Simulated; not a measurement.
# ReCl, LDA with spin-orbit coupling: a self-consistent calculation at fixed positions

Program: an electronic-structure code (development build), plane waves with its own PAW datasets. The cell is a known structure type with other elements put in, at an estimated volume. It was generated, and needn't be a real material.

## Input

Lengths are in Å, energies in eV and positions fractional. Keys for the starting density, mixing and convergence are left out.

```yaml
crystal:
  lattice:
    - [0.0, 2.984764, 2.984764]
    - [2.984764, 0.0, 2.984764]
    - [2.984764, 2.984764, 0.0]
  atoms:
    - { symbol: Re, position: [0.0, 0.0, 0.0], spin: 2, spin_axis: [0.70711, 0.70711, 0.0] }
    - { symbol: Cl, position: [0.5, 0.5, 0.5] }
kpoints:
  mp_grid: { grid: [5, 5, 5], shift: [0.0, 0.0, 0.0] }
magnetization:
  noncollinear: true
  spin_orbit: true
scf:
  occupations: { method: fermi_dirac, width: 0.0481 }
hamiltonian:
  pseudopotentials: { kind: paw_fr }
  xc: lda
basis:
  ecutwfc: 420
```

## Result

- Free energy: -11671.4533 eV per cell, -5835.7266 eV per atom (its zero depends on the PAW datasets)
- Energy extrapolated to zero smearing: -11671.4442 eV per cell
- Valence electrons: 22
- k-points at the start of the run: 27
- Spin: spinor wavefunctions
- Total spin moment of the cell: about (2.9, 2.9, 0.0) μB

Electrons near each atom are the smooth valence density's integral over a sphere (radii in Å: Re 1.40, Cl 1.28). The spheres may overlap, only waves up to 11 Å⁻¹ are summed, and the values aren't ionic charges. The spin moments are the program's own, under a smooth weight round each atom that overlaps its neighbours', so an atom can show some of a neighbour's spin and they needn't add up to the total.

| Atom | Electrons | Spin moment (x, y, z), μB |
|---|---|---|
| Re 1 | 12.97 | 1.80, 1.80, 0.00 |
| Cl 2 | 6.06 | 0.12, 0.12, 0.00 |

Long-wave Fourier components of the smooth valence density, as its integral over the cell times exp(-iG·r), in electrons:

| h k l | d, Å | Re | Im |
|---|---|---|---|
| 0 0 1 | 3.446 | 5.24 | 0.00 |
| 0 1 0 | 3.446 | 5.22 | 0.00 |
| 1 0 0 | 3.446 | 5.22 | 0.00 |
| 1 1 1 | 3.446 | 5.24 | 0.00 |
| 0 1 1 | 2.985 | 11.5 | 0.00 |
| 1 0 1 | 2.985 | 11.5 | 0.00 |
| 1 1 0 | 2.985 | 11.5 | 0.00 |
| 0 1 -1 | 2.111 | 6.78 | 0.00 |
| 1 0 -1 | 2.111 | 6.78 | 0.00 |
| 1 1 2 | 2.111 | 6.80 | 0.00 |
| 1 2 1 | 2.111 | 6.78 | 0.00 |
| 1 -1 0 | 2.111 | 6.76 | 0.00 |
| 2 1 1 | 2.111 | 6.78 | 0.00 |
| 0 1 2 | 1.800 | 2.91 | 0.00 |

This state isn't known to be the ground state.
